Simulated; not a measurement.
# MnF2, r2SCAN0: a self-consistent calculation at fixed positions

Program: an electronic-structure code (development build), plane waves with its own PAW datasets. The cell is a known structure type with other elements put in, at an estimated volume. It was generated, and needn't be a real material.

## Input

Lengths are in Å, energies in eV and positions fractional. Keys for the starting density, mixing and convergence are left out.

```yaml
crystal:
  lattice:
    - [2.944837, 0.0, 0.0]
    - [-1.472418, 2.550306, 0.0]
    - [0.0, 0.0, 4.827833]
  atoms:
    - { symbol: Mn, position: [0.0, 0.0, 0.0], spin: 4.5 }
    - { symbol: F, position: [0.33333, 0.66667, 0.25] }
    - { symbol: F, position: [0.66667, 0.33333, 0.75] }
kpoints:
  mp_grid: { grid: [4, 4, 2], shift: [0, 0, 0] }
magnetization:
  spin_polarized: true
scf:
  occupations: { method: fermi_dirac }
hamiltonian:
  pseudopotentials: { kind: paw }
  xc: r2scan0
basis:
  ecutwfc: 500
```

## Result

The hybrid ran on the mesh above. Its free energy and density were then corrected to a 7×7×4 mesh, by adding the change that an r2SCAN run showed between the two meshes.

- Free energy: -5523.9880 eV per cell, -1841.3293 eV per atom (its zero depends on the PAW datasets)
- Valence electrons: 29
- k-points at the start of the run: 8
- Spin: collinear
- Total spin moment of the cell: about 5.0 μB

Electrons near each atom are the smooth valence density's integral over a sphere (radii in Å: Mn 1.40, F 0.96). The spheres may overlap, only waves up to 11 Å⁻¹ are summed, and the values aren't ionic charges. The spin moments are the program's own, from other spheres that don't overlap.

| Atom | Electrons | Spin moment, μB |
|---|---|---|
| Mn 1 | 14.35 | 4.25 |
| F 2 | 6.79 | 0.12 |
| F 3 | 6.79 | 0.12 |

Long-wave Fourier components of the smooth valence density, as its integral over the cell times exp(-iG·r), in electrons:

| h k l | d, Å | Re | Im |
|---|---|---|---|
| 0 0 1 | 4.828 | 12.5 | 0.00 |
| 1 0 0 | 2.550 | 4.35 | 0.00 |
| 1 -1 0 | 2.550 | 4.35 | 0.00 |
| 0 1 0 | 2.550 | 4.35 | 0.00 |
| 0 0 2 | 2.414 | -0.51 | 0.00 |
| 1 0 1 | 2.255 | 0.69 | 0.00 |
| 1 0 -1 | 2.255 | 16.4 | 0.00 |
| 1 -1 1 | 2.255 | 16.4 | 0.00 |
| 1 -1 -1 | 2.255 | 0.69 | 0.00 |
| 0 1 1 | 2.255 | 16.4 | 0.00 |
| 0 1 -1 | 2.255 | 0.69 | 0.00 |
| 1 0 2 | 1.753 | 9.99 | 0.00 |
| 1 0 -2 | 1.753 | 10.2 | 0.00 |
| 0 1 2 | 1.753 | 10.2 | 0.00 |

This state isn't known to be the ground state.
